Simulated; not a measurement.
# O8S2Cd2, r2SCAN: a self-consistent calculation at fixed positions

Program: an electronic-structure code (development build), plane waves with its own PAW datasets. The cell is strained, with displaced atoms. It was generated, and needn't be a real material.

## Input

Lengths are in Å, energies in eV and positions fractional. Keys for the starting density, mixing and convergence are left out.

```yaml
crystal:
  lattice:
    - [4.840525, -0.045062, -0.148427]
    - [-0.045262, 4.581577, -0.006176]
    - [-0.207176, -0.008583, 6.647851]
  atoms:
    - { symbol: O, position: [0.357992, 0.676931, 0.001687] }
    - { symbol: O, position: [0.640113, 0.163971, 0.500171] }
    - { symbol: S, position: [0.668106, 0.727488, 0.00158] }
    - { symbol: S, position: [0.335316, 0.239311, 0.496084] }
    - { symbol: O, position: [0.700403, 0.045035, 0.005779] }
    - { symbol: O, position: [0.29932, 0.542278, 0.500759] }
    - { symbol: Cd, position: [0.141045, 0.246979, 0.002825] }
    - { symbol: Cd, position: [0.860029, 0.743807, 0.505942] }
    - { symbol: O, position: [0.79827, 0.596496, 0.180349] }
    - { symbol: O, position: [0.805563, 0.597465, 0.814044] }
    - { symbol: O, position: [0.194132, 0.102603, 0.679313] }
    - { symbol: O, position: [0.19683, 0.115496, 0.320199] }
kpoints:
  mp_grid: { grid: [4, 4, 3], shift: [0.5, 0.5, 0.5] }
magnetization:
  spin_polarized: false
scf:
  occupations: { method: cold, width: 0.1591 }
  lower_state_search: "off"
hamiltonian:
  pseudopotentials: { kind: paw }
  xc: r2scan
basis:
  ecutwfc: 500
```

## Result

- Free energy: -22893.4634 eV per cell, -1907.7886 eV per atom (its zero depends on the PAW datasets)
- Energy extrapolated to zero smearing: -22893.4634 eV per cell
- Valence electrons: 100
- k-points at the start of the run: 24
- Spin: not polarised

Electrons near each atom are the smooth valence density's integral over a sphere (radii in Å: O 0.95, S 1.32, Cd 1.40). The spheres may overlap, only waves up to 11 Å⁻¹ are summed, and the values aren't ionic charges.

| Atom | Electrons |
|---|---|
| O 1 | 5.91 |
| O 2 | 5.91 |
| S 3 | 9.80 |
| S 4 | 10.28 |
| O 5 | 5.99 |
| O 6 | 6.08 |
| Cd 7 | 18.53 |
| Cd 8 | 18.52 |
| O 9 | 6.02 |
| O 10 | 5.85 |
| O 11 | 5.87 |
| O 12 | 6.07 |

Long-wave Fourier components of the smooth valence density, as the integral over the cell of the density times exp(-iG·r), in electrons:

| h k l | d, Å | Re | Im |
|---|---|---|---|
| 0 0 1 | 6.638 | -0.23 | 0.08 |
| 1 0 0 | 4.833 | 14.2 | -0.04 |
| 0 1 0 | 4.581 | -0.69 | -0.60 |
| 1 0 -1 | 4.027 | 0.47 | -9.06 |
| 1 0 1 | 3.797 | -0.66 | -7.78 |
| 0 1 -1 | 3.777 | -0.38 | -13.0 |
| 0 1 1 | 3.764 | -2.84 | -13.0 |
| 1 -1 0 | 3.357 | 28.1 | -2.93 |
| 0 0 2 | 3.319 | 40.1 | -2.25 |
| 1 1 0 | 3.293 | -28.5 | -3.33 |
| 1 -1 -1 | 3.046 | -2.62 | 22.1 |
| 1 1 -1 | 3.004 | -0.40 | -22.3 |
| 1 -1 1 | 2.948 | -0.72 | 21.4 |
| 1 1 1 | 2.899 | -1.06 | -21.6 |

This state isn't known to be the ground state.
